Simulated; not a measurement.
# Ba2ZnBiS2O2, r2SCAN: a self-consistent calculation at fixed positions

Program: an electronic-structure code (development build), plane waves with its own PAW datasets. The cell is a crystal's, with a point defect. It was generated, and needn't be a real material.

## Input

Lengths are in Å, energies in eV and positions fractional. Keys for the starting density, mixing and convergence are left out.

```yaml
crystal:
  lattice:
    - [4.252387, -0.001559, -0.003931]
    - [2.128722, -6.882492, 0.001938]
    - [0.00607, 0.003715, -6.545353]
  atoms:
    - { symbol: Ba, position: [0.419941, 0.206708, 0.724482] }
    - { symbol: Ba, position: [0.577844, 0.78571, 0.271926] }
    - { symbol: Zn, position: [0.085839, 0.793668, 0.755609] }
    - { symbol: Bi, position: [0.952667, 0.179264, 0.239602] }
    - { symbol: S, position: [0.702884, 0.601154, 0.751094] }
    - { symbol: S, position: [0.248323, 0.406864, 0.239918] }
    - { symbol: O, position: [0.996417, 0.024465, 0.021332] }
    - { symbol: O, position: [0.993744, 0.016521, 0.500942] }
kpoints:
  mp_grid: { grid: [5, 3, 3], shift: [0.5, 0.0, 0.5] }
magnetization:
  spin_polarized: false
scf:
  occupations: { method: fermi_dirac }
  lower_state_search: "off"
hamiltonian:
  pseudopotentials: { kind: paw }
  xc: r2scan
total_charge: 1
basis:
  ecutwfc: 500
```

## Result

- Free energy: -30627.8271 eV per cell, -3828.4784 eV per atom (its zero depends on the PAW datasets)
- Energy extrapolated to zero smearing: -30627.8256 eV per cell
- Valence electrons: 70
- k-points at the start of the run: 23
- Spin: not polarised

Electrons near each atom are the smooth valence density's integral over a sphere (radii in Å: Ba 1.40, Zn 1.40, Bi 1.40, S 1.32, O 0.95). The spheres may overlap, only waves up to 11 Å⁻¹ are summed, and the values aren't ionic charges.

| Atom | Electrons |
|---|---|
| Ba 1 | 7.26 |
| Ba 2 | 7.27 |
| Zn 3 | 10.94 |
| Bi 4 | 13.54 |
| S 5 | 5.20 |
| S 6 | 5.39 |
| O 7 | 5.81 |
| O 8 | 5.65 |

Long-wave Fourier components of the smooth valence density, as its integral over the cell times exp(-iG·r), in electrons:

| h k l | d, Å | Re | Im |
|---|---|---|---|
| 0 1 0 | 6.882 | 15.1 | -2.25 |
| 0 0 1 | 6.545 | -0.77 | -2.52 |
| 0 1 -1 | 4.745 | 12.9 | 1.69 |
| 0 1 1 | 4.740 | -13.8 | -2.81 |
| 1 1 0 | 4.064 | 13.7 | -2.62 |
| 1 0 0 | 4.062 | 18.1 | -1.77 |
| 1 0 1 | 3.455 | 6.74 | -2.68 |
| 1 1 1 | 3.455 | -11.9 | 0.00 |
| 1 1 -1 | 3.450 | 14.4 | -0.81 |
| 1 0 -1 | 3.448 | -3.02 | 2.21 |
| 0 2 0 | 3.441 | -9.02 | -5.14 |
| 0 0 2 | 3.273 | -21.3 | -2.29 |
| 1 2 0 | 3.120 | 11.2 | -1.37 |
| 1 -1 0 | 3.118 | 13.8 | 2.01 |

This state isn't known to be the ground state.
